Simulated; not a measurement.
# NH2, a composed functional: a self-consistent calculation at fixed positions

Program: an electronic-structure code (development build), plane waves with its own PAW datasets. The system is an isolated atom, molecule or cluster in a periodic box.

## Input

Lengths are in Å, energies in eV and positions fractional. Keys for the starting density, mixing and convergence are left out.

```yaml
crystal:
  lattice:
    - [9.550048, 0.0, 0.0]
    - [0.0, 10.114183, 0.0]
    - [0.0, 0.0, 9.241021]
  atoms:
    - { symbol: "N", position: [0.537984607, 0.497924311, 0.506695542], spin: 1.0 }
    - { symbol: H, position: [0.462015393, 0.436629891, 0.553114513] }
    - { symbol: H, position: [0.477351533, 0.563370109, 0.446885487] }
kpoints:
  mp_grid: { grid: [1, 1, 1], shift: [0.0, 0.0, 0.0] }
magnetization:
  spin_polarized: true
scf:
  occupations: { method: fermi_dirac }
hamiltonian:
  pseudopotentials: { kind: paw }
  xc: { exchange: { rpw86: 0.55, b88: 0.45 }, correlation: pbe }
basis:
  ecutwfc: 420
```

## Result

- Free energy: -417.5202 eV per cell, -139.1734 eV per atom (its zero depends on the PAW datasets)
- Energy extrapolated to zero smearing: -417.5202 eV per cell
- Valence electrons: 7
- k-points at the start of the run: 1
- Spin: collinear
- Total spin moment of the cell: about 1.0 μB

Electrons near each atom are the smooth valence density's integral over a sphere (radii in Å: N 1.02, H 0.66). The spheres may overlap, only waves up to 11 Å⁻¹ are summed, and the values aren't ionic charges. The spin moments are the program's own, from other spheres that don't overlap.

| Atom | Electrons | Spin moment, μB |
|---|---|---|
| N 1 | 4.91 | 0.25 |
| H 2 | 0.92 | -0.01 |
| H 3 | 0.93 | -0.01 |

Long-wave Fourier components of the smooth valence density, as its integral over the cell times exp(-iG·r), in electrons:

| h k l | d, Å | Re | Im |
|---|---|---|---|
| 0 1 0 | 10.114 | -6.60 | -0.07 |
| 1 0 0 | 9.550 | -6.46 | 0.98 |
| 0 0 1 | 9.241 | -6.58 | 0.22 |
| 1 1 0 | 6.944 | 6.10 | -0.89 |
| 1 -1 0 | 6.944 | 6.11 | -1.01 |
| 0 1 1 | 6.822 | 6.40 | -0.15 |
| 0 1 -1 | 6.822 | 6.03 | 0.28 |
| 1 0 1 | 6.641 | 6.05 | -1.13 |
| 1 0 -1 | 6.641 | 6.12 | -0.74 |
| 1 1 1 | 5.551 | -5.88 | 1.02 |
| 1 1 -1 | 5.551 | -5.60 | 0.69 |
| 1 -1 1 | 5.551 | -5.55 | 1.19 |
| 1 -1 -1 | 5.551 | -5.96 | 0.75 |
| 0 2 0 | 5.057 | 5.57 | 0.12 |

This state isn't known to be the ground state.
